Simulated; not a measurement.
# Rh4As4, PBE: a self-consistent calculation at fixed positions

Program: an electronic-structure code (development build), plane waves with its own PAW datasets. The cell is strained, with displaced atoms. It was generated, and needn't be a real material.

## Input

Lengths are in Å, energies in eV and positions fractional. Keys for the starting density, mixing and convergence are left out.

```yaml
crystal:
  lattice:
    - [5.444271, -0.053048, -1.2e-05]
    - [-0.033792, 3.553368, 0.018151]
    - [-1.3e-05, 0.03042, 5.851492]
  atoms:
    - { symbol: Rh, position: [0.037536, 0.213794, 0.226731] }
    - { symbol: Rh, position: [0.414866, 0.726297, 0.711026] }
    - { symbol: Rh, position: [0.523767, 0.275239, 0.307256] }
    - { symbol: Rh, position: [0.947901, 0.753001, 0.812307] }
    - { symbol: As, position: [0.224924, 0.287177, 0.570743] }
    - { symbol: As, position: [0.278571, 0.735611, 0.07567] }
    - { symbol: As, position: [0.673942, 0.220369, 0.922745] }
    - { symbol: As, position: [0.804463, 0.742801, 0.40367] }
kpoints:
  mp_grid: { grid: [4, 5, 3], shift: [0.5, 0.0, 0.0] }
magnetization:
  spin_polarized: false
scf:
  occupations: { method: fermi_dirac, width: 0.0564 }
  lower_state_search: "off"
hamiltonian:
  pseudopotentials: { kind: paw }
  xc: pbe
basis:
  ecutwfc: 420
```

## Result

- Free energy: -45035.8789 eV per cell, -5629.4849 eV per atom (its zero depends on the PAW datasets)
- Energy extrapolated to zero smearing: -45035.8630 eV per cell
- Valence electrons: 128
- k-points at the start of the run: 30
- Spin: not polarised

Electrons near each atom are the smooth valence density's integral over a sphere (radii in Å: Rh 1.40, As 1.40). The spheres may overlap, only waves up to 11 Å⁻¹ are summed, and the values aren't ionic charges.

| Atom | Electrons |
|---|---|
| Rh 1 | 16.94 |
| Rh 2 | 17.14 |
| Rh 3 | 16.88 |
| Rh 4 | 16.66 |
| As 5 | 15.34 |
| As 6 | 14.81 |
| As 7 | 14.52 |
| As 8 | 14.60 |

Long-wave Fourier components of the smooth valence density, as the integral over the cell of the density times exp(-iG·r), in electrons:

| h k l | d, Å | Re | Im |
|---|---|---|---|
| 0 0 1 | 5.851 | -0.37 | -2.17 |
| 1 0 0 | 5.444 | -0.85 | -5.84 |
| 1 0 1 | 3.986 | 4.69 | -0.52 |
| 1 0 -1 | 3.985 | -0.28 | 5.31 |
| 0 1 0 | 3.553 | -2.79 | 0.76 |
| 0 1 1 | 3.051 | -17.0 | 2.88 |
| 0 1 -1 | 3.023 | 26.3 | 6.17 |
| 1 -1 0 | 3.002 | 3.84 | -1.49 |
| 1 1 0 | 2.949 | 4.99 | 10.3 |
| 0 0 2 | 2.926 | -13.7 | 8.09 |
| 2 0 0 | 2.722 | 0.30 | 5.97 |
| 1 -1 -1 | 2.680 | -25.9 | 4.71 |
| 1 -1 1 | 2.662 | -29.6 | -7.57 |
| 1 1 1 | 2.643 | 22.3 | 2.93 |

This state isn't known to be the ground state.
